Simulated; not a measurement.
# GaNb4S8, r2SCAN: a self-consistent calculation at fixed positions

Program: an electronic-structure code (development build), plane waves with its own PAW datasets. The cell is strained, with displaced atoms. It was generated, and needn't be a real material.

## Input

Lengths are in Å, energies in eV and positions fractional. Keys for the starting density, mixing and convergence are left out.

```yaml
crystal:
  lattice:
    - [0.032759, 5.092594, 5.121887]
    - [5.09758, 0.026936, 5.12771]
    - [5.130837, 5.131674, -0.006321]
  atoms:
    - { symbol: Ga, position: [0.001648, 0.996177, 0.996379] }
    - { symbol: Nb, position: [0.593519, 0.599649, 0.604179] }
    - { symbol: Nb, position: [0.18795, 0.609309, 0.598447] }
    - { symbol: Nb, position: [0.611232, 0.609847, 0.17605] }
    - { symbol: Nb, position: [0.603761, 0.183215, 0.603823] }
    - { symbol: S, position: [0.374691, 0.359113, 0.352435] }
    - { symbol: S, position: [0.908919, 0.34748, 0.360613] }
    - { symbol: S, position: [0.365852, 0.373139, 0.896812] }
    - { symbol: S, position: [0.348444, 0.91383, 0.365992] }
    - { symbol: S, position: [0.848853, 0.880373, 0.859475] }
    - { symbol: S, position: [0.394106, 0.863841, 0.85937] }
    - { symbol: S, position: [0.86527, 0.862418, 0.393963] }
    - { symbol: S, position: [0.862705, 0.412137, 0.859816] }
kpoints:
  mp_grid: { grid: [3, 3, 3], shift: [0.0, 0.0, 0.0] }
magnetization:
  spin_polarized: false
scf:
  occupations: { method: fermi_dirac, width: 0.0141 }
  lower_state_search: "off"
hamiltonian:
  pseudopotentials: { kind: paw }
  xc: r2scan
basis:
  ecutwfc: 500
```

## Result

- Free energy: -29305.9549 eV per cell, -2254.3042 eV per atom (its zero depends on the PAW datasets)
- Energy extrapolated to zero smearing: -29305.9515 eV per cell
- Valence electrons: 113
- k-points at the start of the run: 14
- Spin: not polarised

Electrons near each atom are the smooth valence density's integral over a sphere (radii in Å: Ga 1.40, Nb 1.40, S 1.32). The spheres may overlap, only waves up to 11 Å⁻¹ are summed, and the values aren't ionic charges.

| Atom | Electrons |
|---|---|
| Ga 1 | 12.01 |
| Nb 2 | 11.31 |
| Nb 3 | 11.27 |
| Nb 4 | 11.20 |
| Nb 5 | 11.29 |
| S 6 | 5.36 |
| S 7 | 5.40 |
| S 8 | 5.48 |
| S 9 | 5.41 |
| S 10 | 5.42 |
| S 11 | 5.40 |
| S 12 | 5.37 |
| S 13 | 5.37 |

Long-wave Fourier components of the smooth valence density, as the integral over the cell of the density times exp(-iG·r), in electrons:

| h k l | d, Å | Re | Im |
|---|---|---|---|
| 0 0 1 | 5.929 | -9.42 | 9.75 |
| 1 1 1 | 5.919 | -10.5 | -8.77 |
| 0 1 0 | 5.877 | -8.69 | 9.65 |
| 1 0 0 | 5.868 | -10.0 | 9.03 |
| 1 1 0 | 5.128 | 18.4 | 0.20 |
| 1 0 1 | 5.098 | 16.8 | 0.14 |
| 0 1 1 | 5.098 | 15.8 | 0.47 |
| 1 1 2 | 3.628 | 12.5 | -0.13 |
| 0 1 -1 | 3.620 | 11.8 | 0.83 |
| 1 0 -1 | 3.615 | 11.9 | 1.90 |
| 1 2 1 | 3.615 | 12.6 | 0.11 |
| 2 1 1 | 3.611 | 13.1 | -1.53 |
| 1 -1 0 | 3.582 | 12.3 | -0.17 |
| 1 1 -1 | 3.095 | 14.5 | -10.9 |

This state isn't known to be the ground state.
